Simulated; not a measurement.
# F8Si4, PBE: a self-consistent calculation at fixed positions

Program: an electronic-structure code (development build), plane waves with its own PAW datasets. The cell is a known structure type with other elements put in, then strained and with its atoms displaced. It was generated, and needn't be a real material.

## Input

Lengths are in Å, energies in eV and positions fractional. Keys for the starting density, mixing and convergence are left out.

```yaml
crystal:
  lattice:
    - [4.613189, 4.7e-05, -3.5e-05]
    - [4.8e-05, 4.758428, 0.001739]
    - [-5.9e-05, 0.002869, 7.811488]
  atoms:
    - { symbol: F, position: [0.545142, 0.161389, 0.975795] }
    - { symbol: F, position: [0.9601, 0.836048, 0.503081] }
    - { symbol: F, position: [0.029087, 0.363609, 0.005491] }
    - { symbol: F, position: [0.459275, 0.649579, 0.482254] }
    - { symbol: Si, position: [0.277872, 0.035376, 0.137214] }
    - { symbol: Si, position: [0.206925, 0.990883, 0.64912] }
    - { symbol: Si, position: [0.790647, 0.499021, 0.891293] }
    - { symbol: Si, position: [0.736568, 0.548892, 0.360864] }
    - { symbol: F, position: [0.375366, 0.236147, 0.394324] }
    - { symbol: F, position: [0.13935, 0.770892, 0.888123] }
    - { symbol: F, position: [0.934277, 0.288804, 0.622137] }
    - { symbol: F, position: [0.614088, 0.692305, 0.113142] }
kpoints:
  mp_grid: { grid: [4, 4, 3], shift: [0.0, 0.0, 0.0] }
magnetization:
  spin_polarized: false
scf:
  occupations: { method: fermi_dirac }
  lower_state_search: "off"
hamiltonian:
  pseudopotentials: { kind: paw }
  xc: pbe
basis:
  ecutwfc: 420
```

## Result

- Free energy: -9008.6735 eV per cell, -750.7228 eV per atom (its zero depends on the PAW datasets)
- Energy extrapolated to zero smearing: -9008.6735 eV per cell
- Valence electrons: 72
- k-points at the start of the run: 26
- Spin: not polarised

Electrons near each atom are the smooth valence density's integral over a sphere (radii in Å: F 0.96, Si 1.40). The spheres may overlap, only waves up to 11 Å⁻¹ are summed, and the values aren't ionic charges.

| Atom | Electrons |
|---|---|
| F 1 | 6.73 |
| F 2 | 6.77 |
| F 3 | 6.87 |
| F 4 | 6.79 |
| Si 5 | 2.97 |
| Si 6 | 3.51 |
| Si 7 | 4.54 |
| Si 8 | 3.82 |
| F 9 | 6.65 |
| F 10 | 6.69 |
| F 11 | 6.69 |
| F 12 | 6.69 |

Long-wave Fourier components of the smooth valence density, as its integral over the cell times exp(-iG·r), in electrons:

| h k l | d, Å | Re | Im |
|---|---|---|---|
| 0 0 1 | 7.811 | 0.53 | 0.47 |
| 0 1 0 | 4.758 | -3.72 | 0.40 |
| 1 0 0 | 4.613 | 1.20 | -1.97 |
| 0 1 1 | 4.065 | 0.24 | -0.28 |
| 0 1 -1 | 4.062 | -2.19 | -4.21 |
| 1 0 -1 | 3.972 | -2.02 | -10.5 |
| 1 0 1 | 3.972 | 0.06 | 14.1 |
| 0 0 2 | 3.906 | 26.3 | 2.51 |
| 1 1 0 | 3.312 | -1.17 | -5.15 |
| 1 -1 0 | 3.312 | 0.68 | -3.67 |
| 1 1 1 | 3.050 | -7.78 | 6.60 |
| 1 -1 -1 | 3.050 | -12.5 | 9.61 |
| 1 1 -1 | 3.049 | -6.33 | -8.04 |
| 1 -1 1 | 3.049 | -12.6 | -12.2 |

This state isn't known to be the ground state.
